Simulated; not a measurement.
# HfSi, a composed functional: a self-consistent calculation at fixed positions

Program: an electronic-structure code (development build), plane waves with its own PAW datasets. The cell is a known structure type with other elements put in, at an estimated volume. It was generated, and needn't be a real material.

## Input

Lengths are in Å, energies in eV and positions fractional. Keys for the starting density, mixing and convergence are left out.

```yaml
crystal:
  lattice:
    - [0.0, 2.516118, 2.516118]
    - [2.516118, 0.0, 2.516118]
    - [2.516118, 2.516118, 0.0]
  atoms:
    - { symbol: Hf, position: [0.5, 0.5, 0.5] }
    - { symbol: Si, position: [0.0, 0.0, 0.0] }
kpoints:
  mp_grid: { grid: [6, 6, 6], shift: [0.0, 0.0, 0.0] }
magnetization:
  spin_polarized: false
scf:
  occupations: { method: fermi_dirac, width: 0.0359 }
  lower_state_search: "off"
hamiltonian:
  pseudopotentials: { kind: paw }
  xc:
    exchange: { pbe: { weight: 1.0, kappa: 0.988, mu: 0.2159 } }
    correlation: pbesol
basis:
  ecutwfc: 420
```

## Result

- Free energy: -16373.9582 eV per cell, -8186.9791 eV per atom (its zero depends on the PAW datasets)
- Energy extrapolated to zero smearing: -16373.9570 eV per cell
- Valence electrons: 30
- k-points at the start of the run: 16
- Spin: not polarised

Electrons near each atom are the smooth valence density's integral over a sphere (radii in Å: Hf 1.40, Si 1.40). The spheres may overlap, only waves up to 11 Å⁻¹ are summed, and the values aren't ionic charges.

| Atom | Electrons |
|---|---|
| Hf 1 | 24.46 |
| Si 2 | 4.08 |

Long-wave Fourier components of the smooth valence density, as its integral over the cell times exp(-iG·r), in electrons:

| h k l | d, Å | Re | Im |
|---|---|---|---|
| 0 1 0 | 2.905 | -16.0 | 0.00 |
| 1 0 0 | 2.905 | -16.0 | 0.00 |
| 1 1 1 | 2.905 | -16.0 | 0.00 |
| 0 0 1 | 2.905 | -16.0 | 0.00 |
| 0 1 1 | 2.516 | 15.8 | 0.00 |
| 1 0 1 | 2.516 | 15.8 | 0.00 |
| 1 1 0 | 2.516 | 15.8 | 0.00 |
| 1 2 1 | 1.779 | 10.3 | 0.00 |
| 2 1 1 | 1.779 | 10.3 | 0.00 |
| 0 1 -1 | 1.779 | 10.3 | 0.00 |
| 1 0 -1 | 1.779 | 10.3 | 0.00 |
| 1 1 2 | 1.779 | 10.3 | 0.00 |
| 1 -1 0 | 1.779 | 10.3 | 0.00 |
| 0 1 2 | 1.517 | -8.22 | 0.00 |

This state isn't known to be the ground state.
